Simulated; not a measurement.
# Fe2Al4F8, r2SCAN: a self-consistent calculation at fixed positions

Program: an electronic-structure code (development build), plane waves with its own PAW datasets. The cell is a known structure type with other elements put in, at an estimated volume. It was generated, and needn't be a real material.

## Input

Lengths are in Å, energies in eV and positions fractional. Keys for the starting density, mixing and convergence are left out.

```yaml
crystal:
  lattice:
    - [0.0, 4.325255, 4.325255]
    - [4.325255, 0.0, 4.325255]
    - [4.325255, 4.325255, 0.0]
  atoms:
    - { symbol: Fe, position: [0.125, 0.125, 0.125] }
    - { symbol: Fe, position: [0.875, 0.875, 0.875] }
    - { symbol: Al, position: [0.5, 0.5, 0.5] }
    - { symbol: Al, position: [0.0, 0.5, 0.5] }
    - { symbol: Al, position: [0.5, 0.5, 0.0] }
    - { symbol: Al, position: [0.5, 0.0, 0.5] }
    - { symbol: F, position: [0.2633, 0.2633, 0.2633] }
    - { symbol: F, position: [0.2899, 0.7367, 0.7367] }
    - { symbol: F, position: [0.2633, 0.2633, 0.7101] }
    - { symbol: F, position: [0.7367, 0.2899, 0.7367] }
    - { symbol: F, position: [0.7101, 0.2633, 0.2633] }
    - { symbol: F, position: [0.7367, 0.7367, 0.7367] }
    - { symbol: F, position: [0.2633, 0.7101, 0.2633] }
    - { symbol: F, position: [0.7367, 0.7367, 0.2899] }
kpoints:
  mp_grid: { grid: [4, 4, 4], shift: [0.0, 0.0, 0.0] }
magnetization:
  spin_polarized: false
scf:
  occupations: { method: methfessel_paxton, width: 0.0174 }
  lower_state_search: "off"
hamiltonian:
  pseudopotentials: { kind: paw }
  xc: r2scan
basis:
  ecutwfc: 500
```

## Result

- Free energy: -17599.9963 eV per cell, -1257.1426 eV per atom (its zero depends on the PAW datasets)
- Energy extrapolated to zero smearing: -17599.9955 eV per cell
- Valence electrons: 100
- k-points at the start of the run: 8
- Spin: not polarised

Electrons near each atom are the smooth valence density's integral over a sphere (radii in Å: Fe 1.40, Al 1.40, F 0.96). The spheres may overlap, only waves up to 11 Å⁻¹ are summed, and the values aren't ionic charges.

| Atom | Electrons |
|---|---|
| Fe 1 | 15.54 |
| Fe 2 | 15.54 |
| Al 3 | 2.43 |
| Al 4 | 2.43 |
| Al 5 | 2.43 |
| Al 6 | 2.43 |
| F 7 | 6.79 |
| F 8 | 6.79 |
| F 9 | 6.79 |
| F 10 | 6.79 |
| F 11 | 6.79 |
| F 12 | 6.79 |
| F 13 | 6.79 |
| F 14 | 6.79 |

Long-wave Fourier components of the smooth valence density, as its integral over the cell times exp(-iG·r), in electrons:

| h k l | d, Å | Re | Im |
|---|---|---|---|
| 0 0 1 | 4.994 | 10.7 | 0.00 |
| 0 1 0 | 4.994 | 10.7 | 0.00 |
| 1 0 0 | 4.994 | 10.7 | 0.00 |
| 1 1 1 | 4.994 | -10.7 | 0.00 |
| 0 1 -1 | 3.058 | 24.5 | 0.00 |
| 1 0 -1 | 3.058 | 24.5 | 0.00 |
| 1 1 2 | 3.058 | -24.5 | 0.00 |
| 1 2 1 | 3.058 | -24.5 | 0.00 |
| 1 -1 0 | 3.058 | 24.5 | 0.00 |
| 2 1 1 | 3.058 | -24.5 | 0.00 |
| 0 1 2 | 2.608 | -13.4 | 0.00 |
| 0 2 1 | 2.608 | -13.4 | 0.00 |
| 1 0 2 | 2.608 | -13.4 | 0.00 |
| 1 1 -1 | 2.608 | 13.4 | 0.00 |

This state isn't known to be the ground state.
